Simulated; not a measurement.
# Ca2B6Be2, PBEsol: a self-consistent calculation at fixed positions

Program: an electronic-structure code (development build), plane waves with its own PAW datasets. The cell is a known structure type with other elements put in, at an estimated volume, with no exact symmetry. It was generated, and needn't be a real material.

## Input

Lengths are in Å, energies in eV and positions fractional. Keys for the starting density, mixing and convergence are left out.

```yaml
crystal:
  lattice:
    - [5.10411148, -0.16413052, 0.04540932]
    - [-2.69419724, 4.39541656, -0.05698286]
    - [0.04551639, -0.03967508, 5.03201676]
  atoms:
    - { symbol: Ca, position: [0.313182, 0.66167, 0.258403] }
    - { symbol: Ca, position: [0.663307, 0.3675, 0.742954] }
    - { symbol: B, position: [0.761817, 0.529891, 0.231778] }
    - { symbol: B, position: [0.228489, 0.75651, 0.77791] }
    - { symbol: B, position: [0.449019, 0.244727, 0.239963] }
    - { symbol: B, position: [0.235861, 0.438769, 0.749191] }
    - { symbol: B, position: [0.788574, 0.247583, 0.278074] }
    - { symbol: B, position: [0.538514, 0.76759, 0.743883] }
    - { symbol: Be, position: [0.015087, 0.037871, 0.020744] }
    - { symbol: Be, position: [0.006885, 0.010157, 0.476855] }
kpoints:
  mp_grid: { grid: [4, 4, 4], shift: [0.0, 0.0, 0.5] }
magnetization:
  spin_polarized: false
scf:
  occupations: { method: fermi_dirac, width: 0.0757 }
  lower_state_search: "off"
hamiltonian:
  pseudopotentials: { kind: paw }
  xc: pbesol
basis:
  ecutwfc: 420
```

## Result

- Free energy: -4679.6998 eV per cell, -467.9700 eV per atom (its zero depends on the PAW datasets)
- Energy extrapolated to zero smearing: -4679.6672 eV per cell
- Valence electrons: 42
- k-points at the start of the run: 32
- Spin: not polarised

Electrons near each atom are the smooth valence density's integral over a sphere (radii in Å: Ca 1.40, B 1.15, Be 1.31). The spheres may overlap, only waves up to 11 Å⁻¹ are summed, and the values aren't ionic charges.

| Atom | Electrons |
|---|---|
| Ca 1 | 8.88 |
| Ca 2 | 8.88 |
| B 3 | 3.43 |
| B 4 | 3.12 |
| B 5 | 3.26 |
| B 6 | 3.21 |
| B 7 | 3.11 |
| B 8 | 3.28 |
| Be 9 | 1.77 |
| Be 10 | 1.74 |

Long-wave Fourier components of the smooth valence density, as its integral over the cell times exp(-iG·r), in electrons:

| h k l | d, Å | Re | Im |
|---|---|---|---|
| 0 0 1 | 5.031 | -0.45 | -0.35 |
| 1 -1 0 | 4.516 | -6.66 | -0.75 |
| 0 1 0 | 4.306 | -10.3 | 0.05 |
| 1 0 0 | 4.266 | -7.40 | -0.84 |
| 1 -1 1 | 3.400 | 5.60 | 1.26 |
| 1 -1 -1 | 3.323 | -4.97 | -2.04 |
| 0 1 -1 | 3.296 | -4.06 | 1.04 |
| 1 0 1 | 3.265 | -5.24 | -1.59 |
| 0 1 1 | 3.248 | 4.38 | -0.58 |
| 1 0 -1 | 3.243 | 5.68 | 0.82 |
| 1 -2 0 | 2.574 | 10.6 | 3.16 |
| 2 -1 0 | 2.548 | 10.4 | 2.04 |
| 0 0 2 | 2.515 | -15.2 | 0.36 |
| 1 1 0 | 2.434 | 10.2 | -0.61 |

This state isn't known to be the ground state.
